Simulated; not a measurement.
# Ce3Pd3Mg3, PBE: a self-consistent calculation at fixed positions

Program: an electronic-structure code (development build), plane waves with its own PAW datasets. The cell is strained, with displaced atoms. It was generated, and needn't be a real material.

## Input

Lengths are in Å, energies in eV and positions fractional. Keys for the starting density, mixing and convergence are left out.

```yaml
crystal:
  lattice:
    - [3.879974, 6.598299, -0.1184]
    - [-3.86946, 6.592229, -0.080992]
    - [-0.020006, -0.061569, 4.113554]
  atoms:
    - { symbol: Ce, position: [0.574553, 0.395387, 0.493299] }
    - { symbol: Ce, position: [0.432152, 0.983148, 0.511571] }
    - { symbol: Ce, position: [0.988297, 0.593404, 0.47014] }
    - { symbol: Pd, position: [0.001695, 0.996148, 0.491006] }
    - { symbol: Mg, position: [0.259782, 0.738232, 0.986681] }
    - { symbol: Mg, position: [0.746084, 0.994368, 0.979717] }
    - { symbol: Mg, position: [0.000914, 0.216913, 0.958441] }
    - { symbol: Pd, position: [0.320727, 0.344158, 0.949914] }
    - { symbol: Pd, position: [0.645042, 0.691514, 0.001353] }
kpoints:
  mp_grid: { grid: [3, 3, 5], shift: [0.0, 0.0, 0.5] }
magnetization:
  spin_polarized: false
scf:
  occupations: { method: fermi_dirac }
  lower_state_search: "off"
hamiltonian:
  pseudopotentials: { kind: paw }
  xc: pbe
basis:
  ecutwfc: 420
```

## Result

- Free energy: -46421.5518 eV per cell, -5157.9502 eV per atom (its zero depends on the PAW datasets)
- Energy extrapolated to zero smearing: -46421.1692 eV per cell
- Valence electrons: 120
- k-points at the start of the run: 23
- Spin: not polarised

Electrons near each atom are the smooth valence density's integral over a sphere (radii in Å: Ce 1.40, Pd 1.40, Mg 1.40). The spheres may overlap, only waves up to 11 Å⁻¹ are summed, and the values aren't ionic charges.

| Atom | Electrons |
|---|---|
| Ce 1 | 9.31 |
| Ce 2 | 9.36 |
| Ce 3 | 9.29 |
| Pd 4 | 17.30 |
| Mg 5 | 9.04 |
| Mg 6 | 9.08 |
| Mg 7 | 9.03 |
| Pd 8 | 17.31 |
| Pd 9 | 17.34 |

Long-wave Fourier components of the smooth valence density, as its integral over the cell times exp(-iG·r), in electrons:

| h k l | d, Å | Re | Im |
|---|---|---|---|
| 1 0 0 | 6.685 | -0.14 | -0.99 |
| 0 1 0 | 6.677 | 5.66 | 3.07 |
| 1 1 0 | 6.593 | 2.76 | 2.25 |
| 0 0 1 | 4.112 | 16.7 | 6.22 |
| 1 -1 0 | 3.875 | 26.0 | 10.4 |
| 2 1 0 | 3.825 | 26.0 | -3.71 |
| 1 2 0 | 3.821 | 25.7 | -4.47 |
| 1 0 -1 | 3.540 | -18.8 | 0.30 |
| 1 1 -1 | 3.537 | -11.5 | 0.26 |
| 0 1 -1 | 3.512 | -17.8 | 2.10 |
| 0 1 1 | 3.490 | -7.46 | 1.86 |
| 1 0 1 | 3.466 | -11.1 | -3.14 |
| 1 1 1 | 3.443 | -15.0 | -2.55 |
| 2 0 0 | 3.342 | 6.23 | -1.73 |

This state isn't known to be the ground state.
